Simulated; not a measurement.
# Nd4Fe4Si8, r2SCAN: a self-consistent calculation at fixed positions

Program: an electronic-structure code (development build), plane waves with its own PAW datasets. The cell is a slab in vacuum. It was generated, and needn't be a real material.

## Input

Lengths are in Å, energies in eV and positions fractional. Keys for the starting density, mixing and convergence are left out.

```yaml
crystal:
  lattice:
    - [4.217822, 0.0, 0.0]
    - [2.127344, 8.58574, 0.0]
    - [0.0, 0.0, 23.27450622]
  atoms:
    - { symbol: Nd, position: [0.088576, 0.790107, 0.36520646] }
    - { symbol: Nd, position: [0.071466, 0.784715, 0.54984845] }
    - { symbol: Nd, position: [0.839467, 0.210991, 0.46116853] }
    - { symbol: Nd, position: [0.855925, 0.195503, 0.63479354] }
    - { symbol: Fe, position: [0.747285, 0.490413, 0.37077878] }
    - { symbol: Fe, position: [0.727271, 0.478495, 0.54385725] }
    - { symbol: Fe, position: [0.248606, 0.493572, 0.45796269] }
    - { symbol: Fe, position: [0.243455, 0.477085, 0.63188451] }
    - { symbol: Si, position: [0.505503, 0.083563, 0.37619072] }
    - { symbol: Si, position: [0.412101, 0.076477, 0.5425296] }
    - { symbol: Si, position: [0.527649, 0.919638, 0.4547752] }
    - { symbol: Si, position: [0.506762, 0.903564, 0.63323131] }
    - { symbol: Si, position: [0.317591, 0.361586, 0.36725379] }
    - { symbol: Si, position: [0.335779, 0.350223, 0.5458599] }
    - { symbol: Si, position: [0.654424, 0.630104, 0.45641483] }
    - { symbol: Si, position: [0.628621, 0.614335, 0.63352892] }
kpoints:
  mp_grid: { grid: [5, 2, 1], shift: [0.0, 0.0, 0.0] }
magnetization:
  spin_polarized: false
scf:
  occupations: { method: fermi_dirac }
  lower_state_search: standard
hamiltonian:
  pseudopotentials: { kind: paw }
  xc: r2scan
efield:
  axis: 3
  dipole_correction: true
basis:
  ecutwfc: 500
```

## Result

- Free energy: -52424.3114 eV per cell, -3276.5195 eV per atom (its zero depends on the PAW datasets)
- Energy extrapolated to zero smearing: -52423.4739 eV per cell
- Valence electrons: 152
- k-points at the start of the run: 6
- Spin: not polarised

Electrons near each atom are the smooth valence density's integral over a sphere (radii in Å: Nd 1.40, Fe 1.40, Si 1.40). The spheres may overlap, only waves up to 11 Å⁻¹ are summed, and the values aren't ionic charges.

| Atom | Electrons |
|---|---|
| Nd 1 | 11.43 |
| Nd 2 | 11.47 |
| Nd 3 | 11.55 |
| Nd 4 | 11.45 |
| Fe 5 | 15.63 |
| Fe 6 | 15.89 |
| Fe 7 | 15.84 |
| Fe 8 | 15.67 |
| Si 9 | 3.35 |
| Si 10 | 3.46 |
| Si 11 | 3.47 |
| Si 12 | 3.17 |
| Si 13 | 3.41 |
| Si 14 | 3.83 |
| Si 15 | 3.59 |
| Si 16 | 3.40 |

Long-wave Fourier components of the smooth valence density, as the integral over the cell of the density times exp(-iG·r), in electrons:

| h k l | d, Å | Re | Im |
|---|---|---|---|
| 0 0 1 | 23.274 | -123 | 1.44 |
| 0 0 2 | 11.637 | 55.2 | -1.77 |
| 0 1 0 | 8.586 | -45.2 | -5.77 |
| 0 1 1 | 8.055 | 45.3 | 5.44 |
| 0 1 -1 | 8.055 | 29.1 | 4.56 |
| 0 0 3 | 7.758 | 7.78 | 0.95 |
| 0 1 2 | 6.909 | -26.4 | -3.84 |
| 0 1 -2 | 6.909 | -9.73 | -2.52 |
| 0 0 4 | 5.819 | -33.2 | 0.05 |
| 0 1 3 | 5.756 | -2.04 | 2.06 |
| 0 1 -3 | 5.756 | -0.13 | 0.89 |
| 0 1 4 | 4.817 | 24.6 | -1.19 |
| 0 1 -4 | 4.817 | -3.77 | -0.65 |
| 0 0 5 | 4.655 | 19.4 | -0.37 |

This state isn't known to be the ground state. Spin polarisation was switched off, and a magnetic state may lie much lower.
